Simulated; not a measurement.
# Rh3W, PBE0: a self-consistent calculation at fixed positions

Program: an electronic-structure code (development build), plane waves with its own PAW datasets. The cell is a known structure type with other elements put in, then strained and with its atoms displaced. It was generated, and needn't be a real material.

## Input

Lengths are in Å, energies in eV and positions fractional. Keys for the starting density, mixing and convergence are left out.

```yaml
crystal:
  lattice:
    - [3.931166, 0.009139, 0.003241]
    - [0.009139, 3.917309, 0.014615]
    - [0.003241, 0.014615, 3.960755]
  atoms:
    - { symbol: Rh, position: [0.995912, 0.499991, 0.498629] }
    - { symbol: Rh, position: [0.501082, 0.994165, 0.498301] }
    - { symbol: Rh, position: [0.507535, 0.492733, 0.012765] }
    - { symbol: W, position: [0.987727, 0.005578, 0.003857] }
kpoints:
  mp_grid: { grid: [3, 3, 3], shift: [0, 0, 0] }
magnetization:
  spin_polarized: false
scf:
  occupations: { method: fermi_dirac }
hamiltonian:
  pseudopotentials: { kind: paw }
  xc: pbe0
basis:
  ecutwfc: 420
```

## Result

The hybrid ran on the mesh above. Its free energy and density were then corrected to a 5×5×5 mesh, by adding the change that a PBE run showed between the two meshes.

- Free energy: -29596.3599 eV per cell, -7399.0900 eV per atom (its zero depends on the PAW datasets)
- Valence electrons: 65
- k-points at the start of the run: 14
- Spin: not polarised

Electrons near each atom are the smooth valence density's integral over a sphere (radii in Å: Rh 1.40, W 1.40). The spheres may overlap, only waves up to 11 Å⁻¹ are summed, and the values aren't ionic charges.

| Atom | Electrons |
|---|---|
| Rh 1 | 16.39 |
| Rh 2 | 16.38 |
| Rh 3 | 16.39 |
| W 4 | 12.13 |

Long-wave Fourier components of the smooth valence density, as the integral over the cell of the density times exp(-iG·r), in electrons:

| h k l | d, Å | Re | Im |
|---|---|---|---|
| 0 0 1 | 3.961 | -3.66 | -1.51 |
| 1 0 0 | 3.931 | -3.63 | 1.76 |
| 0 1 0 | 3.917 | -3.62 | -0.45 |
| 0 1 1 | 2.796 | -3.46 | -0.45 |
| 1 0 1 | 2.792 | -3.39 | 1.33 |
| 1 0 -1 | 2.788 | -3.50 | 0.02 |
| 1 1 0 | 2.781 | -3.47 | -0.29 |
| 0 1 -1 | 2.775 | -3.39 | -1.67 |
| 1 -1 0 | 2.768 | -3.53 | -0.01 |
| 1 1 1 | 2.283 | 28.7 | 0.03 |
| 1 -1 -1 | 2.273 | 28.6 | 0.26 |
| 1 1 -1 | 2.269 | 28.6 | 1.23 |
| 1 -1 1 | 2.265 | 28.4 | -0.93 |
| 0 0 2 | 1.980 | 23.2 | -0.96 |

This state isn't known to be the ground state.
